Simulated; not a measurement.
# Ca2Ni8H2, PBE: a self-consistent calculation at fixed positions

Program: an electronic-structure code (development build), plane waves with its own PAW datasets. The cell is a known structure type with other elements put in, then strained and with its atoms displaced. It was generated, and needn't be a real material.

## Input

Lengths are in Å, energies in eV and positions fractional. Keys for the starting density, mixing and convergence are left out.

```yaml
crystal:
  lattice:
    - [2.604163, 4.442302, -0.052549]
    - [-2.490152, 4.376478, -0.067262]
    - [0.019877, -0.093451, 6.749772]
  atoms:
    - { symbol: Ca, position: [0.004351, 0.982931, 0.499733] }
    - { symbol: Ni, position: [0.477156, 0.501446, 0.205065] }
    - { symbol: Ni, position: [0.487584, 0.009715, 0.194789] }
    - { symbol: Ni, position: [0.005354, 0.496649, 0.202355] }
    - { symbol: Ni, position: [0.998949, 0.522702, 0.791239] }
    - { symbol: Ni, position: [0.516946, 0.97005, 0.800486] }
    - { symbol: Ni, position: [0.502112, 0.482142, 0.800986] }
    - { symbol: Ni, position: [0.330508, 0.314389, 0.507914] }
    - { symbol: Ni, position: [0.632252, 0.686332, 0.487979] }
    - { symbol: Ca, position: [0.014982, 0.965372, 0.98007] }
    - { symbol: H, position: [0.312727, 0.366573, 0.000922] }
    - { symbol: H, position: [0.669736, 0.687119, 0.995306] }
kpoints:
  mp_grid: { grid: [4, 4, 3], shift: [0.0, 0.0, 0.0] }
magnetization:
  spin_polarized: false
scf:
  occupations: { method: fermi_dirac }
  lower_state_search: "off"
hamiltonian:
  pseudopotentials: { kind: paw }
  xc: pbe
basis:
  ecutwfc: 420
```

## Result

- Free energy: -50383.7399 eV per cell, -4198.6450 eV per atom (its zero depends on the PAW datasets)
- Energy extrapolated to zero smearing: -50383.5052 eV per cell
- Valence electrons: 166
- k-points at the start of the run: 26
- Spin: not polarised

Electrons near each atom are the smooth valence density's integral over a sphere (radii in Å: Ca 1.40, Ni 1.38, H 0.66). The spheres may overlap, only waves up to 11 Å⁻¹ are summed, and the values aren't ionic charges.

| Atom | Electrons |
|---|---|
| Ca 1 | 8.56 |
| Ni 2 | 17.69 |
| Ni 3 | 17.72 |
| Ni 4 | 17.65 |
| Ni 5 | 17.71 |
| Ni 6 | 17.77 |
| Ni 7 | 17.70 |
| Ni 8 | 17.65 |
| Ni 9 | 17.62 |
| Ca 10 | 8.69 |
| H 11 | 0.60 |
| H 12 | 0.60 |

Long-wave Fourier components of the smooth valence density, as its integral over the cell times exp(-iG·r), in electrons:

| h k l | d, Å | Re | Im |
|---|---|---|---|
| 0 0 1 | 6.748 | -1.69 | 0.81 |
| 1 0 0 | 4.460 | -35.3 | -5.12 |
| 1 1 0 | 4.407 | -33.8 | 4.18 |
| 0 1 0 | 4.361 | -30.0 | 4.83 |
| 1 1 -1 | 3.737 | 7.49 | 2.70 |
| 1 0 -1 | 3.735 | 10.2 | -0.27 |
| 1 0 1 | 3.707 | 2.41 | 2.29 |
| 0 1 -1 | 3.695 | 6.01 | 0.30 |
| 1 1 1 | 3.644 | 3.38 | 3.79 |
| 0 1 1 | 3.631 | 0.74 | 2.42 |
| 0 0 2 | 3.374 | -28.5 | 1.59 |
| 1 1 -2 | 2.715 | 14.8 | -7.15 |
| 1 0 -2 | 2.702 | 19.6 | -0.51 |
| 0 1 -2 | 2.693 | 27.5 | -0.46 |

This state isn't known to be the ground state.
